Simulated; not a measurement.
# NbBr6, r2SCAN: a self-consistent calculation at fixed positions

Program: an electronic-structure code (development build), plane waves with its own PAW datasets. The cell is a known structure type with other elements put in, then strained and with its atoms displaced. It was generated, and needn't be a real material.

## Input

Lengths are in Å, energies in eV and positions fractional. Keys for the starting density, mixing and convergence are left out.

```yaml
crystal:
  lattice:
    - [3.244368, 5.611918, -0.005045]
    - [-3.224656, 5.600538, 0.023882]
    - [-3.257645, 1.872981, 5.913582]
  atoms:
    - { symbol: Nb, position: [0.020736, 0.98477, 0.998299] }
    - { symbol: Br, position: [0.382559, 0.813319, 0.267233] }
    - { symbol: Br, position: [0.791098, 0.149767, 0.236179] }
    - { symbol: Br, position: [0.082119, 0.535438, 0.244874] }
    - { symbol: Br, position: [0.593337, 0.188552, 0.74952] }
    - { symbol: Br, position: [0.212589, 0.88686, 0.759461] }
    - { symbol: Br, position: [0.904193, 0.456348, 0.763581] }
kpoints:
  mp_grid: { grid: [4, 4, 3], shift: [0.5, 0.0, 0.5] }
magnetization:
  spin_polarized: false
scf:
  occupations: { method: fermi_dirac, width: 0.0493 }
  lower_state_search: "off"
hamiltonian:
  pseudopotentials: { kind: paw }
  xc: r2scan
basis:
  ecutwfc: 500
```

## Result

- Free energy: -21325.0726 eV per cell, -3046.4389 eV per atom (its zero depends on the PAW datasets)
- Energy extrapolated to zero smearing: -21325.0289 eV per cell
- Valence electrons: 55
- k-points at the start of the run: 24
- Spin: not polarised

Electrons near each atom are the smooth valence density's integral over a sphere (radii in Å: Nb 1.40, Br 1.40). The spheres may overlap, only waves up to 11 Å⁻¹ are summed, and the values aren't ionic charges.

| Atom | Electrons |
|---|---|
| Nb 1 | 11.69 |
| Br 2 | 6.13 |
| Br 3 | 6.09 |
| Br 4 | 6.13 |
| Br 5 | 6.04 |
| Br 6 | 6.27 |
| Br 7 | 6.16 |

Long-wave Fourier components of the smooth valence density, as its integral over the cell times exp(-iG·r), in electrons:

| h k l | d, Å | Re | Im |
|---|---|---|---|
| 0 0 1 | 5.896 | 11.4 | 0.09 |
| 0 1 1 | 5.349 | 14.4 | 1.23 |
| 1 0 0 | 5.340 | 13.2 | -1.51 |
| 1 1 0 | 5.339 | 14.8 | -1.75 |
| 1 0 -1 | 4.751 | 12.2 | 0.11 |
| 1 1 1 | 4.742 | 11.8 | -0.77 |
| 0 1 0 | 4.708 | 10.3 | -0.19 |
| 0 1 2 | 3.485 | 5.68 | 1.65 |
| 1 1 -1 | 3.466 | 5.98 | 0.35 |
| 1 0 1 | 3.463 | 7.06 | -1.10 |
| 2 1 0 | 3.241 | -0.90 | -1.93 |
| 1 -1 -1 | 3.234 | -3.74 | -2.73 |
| 1 2 1 | 3.231 | -0.93 | 0.48 |
| 1 0 -2 | 3.001 | 3.88 | -0.68 |

This state isn't known to be the ground state.
